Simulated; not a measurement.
# Si4Pt4La2, PBE: a self-consistent calculation at fixed positions

Program: an electronic-structure code (development build), plane waves with its own PAW datasets. The cell is strained, with displaced atoms. It was generated, and needn't be a real material.

## Input

Lengths are in Å, energies in eV and positions fractional. Keys for the starting density, mixing and convergence are left out.

```yaml
crystal:
  lattice:
    - [-2.127816, 2.009461, 4.852118]
    - [4.328595, 0.081232, -0.003607]
    - [2.29028, 6.478621, -4.977646]
  atoms:
    - { symbol: Si, position: [0.055317, 0.335474, 0.30126] }
    - { symbol: Si, position: [0.494442, 0.352262, 0.822193] }
    - { symbol: Si, position: [0.434637, 0.654342, 0.200674] }
    - { symbol: Si, position: [0.904774, 0.594575, 0.711495] }
    - { symbol: Pt, position: [0.111279, 0.217985, 0.611451] }
    - { symbol: Pt, position: [0.670079, 0.280085, 0.164249] }
    - { symbol: Pt, position: [0.324923, 0.698884, 0.894784] }
    - { symbol: Pt, position: [0.890651, 0.739189, 0.361645] }
    - { symbol: La, position: [0.055746, 0.017616, 0.01737] }
    - { symbol: La, position: [0.527222, 0.015742, 0.525434] }
kpoints:
  mp_grid: { grid: [4, 5, 3], shift: [0.5, 0.0, 0.5] }
magnetization:
  spin_polarized: false
scf:
  occupations: { method: fermi_dirac }
  lower_state_search: "off"
hamiltonian:
  pseudopotentials: { kind: paw }
  xc: pbe
basis:
  ecutwfc: 420
```

## Result

- Free energy: -65143.1076 eV per cell, -6514.3108 eV per atom (its zero depends on the PAW datasets)
- Energy extrapolated to zero smearing: -65143.0250 eV per cell
- Valence electrons: 110
- k-points at the start of the run: 30
- Spin: not polarised

Electrons near each atom are the smooth valence density's integral over a sphere (radii in Å: Si 1.40, Pt 1.40, La 1.40). The spheres may overlap, only waves up to 11 Å⁻¹ are summed, and the values aren't ionic charges.

| Atom | Electrons |
|---|---|
| Si 1 | 4.51 |
| Si 2 | 3.76 |
| Si 3 | 3.82 |
| Si 4 | 3.60 |
| Pt 5 | 17.21 |
| Pt 6 | 17.41 |
| Pt 7 | 17.36 |
| Pt 8 | 17.24 |
| La 9 | 8.37 |
| La 10 | 8.28 |

Long-wave Fourier components of the smooth valence density, as its integral over the cell times exp(-iG·r), in electrons:

| h k l | d, Å | Re | Im |
|---|---|---|---|
| 0 0 1 | 7.864 | -1.09 | -5.69 |
| 1 0 0 | 5.090 | 8.35 | -2.23 |
| 1 0 -1 | 4.880 | -42.9 | -4.99 |
| 1 -1 -1 | 3.956 | 7.07 | -1.00 |
| 0 1 0 | 3.954 | 1.95 | -2.00 |
| 0 0 2 | 3.932 | 2.33 | -1.34 |
| 1 0 1 | 3.848 | 12.8 | -6.74 |
| 0 1 1 | 3.827 | -6.19 | 6.23 |
| 1 -1 0 | 3.718 | -1.10 | -1.95 |
| 1 0 -2 | 3.587 | -3.89 | -11.7 |
| 1 -1 -2 | 3.376 | 0.61 | 8.70 |
| 0 1 -1 | 3.297 | -5.30 | 2.67 |
| 0 1 2 | 3.087 | -28.8 | -3.54 |
| 1 -1 1 | 2.973 | -30.8 | 4.17 |

This state isn't known to be the ground state.
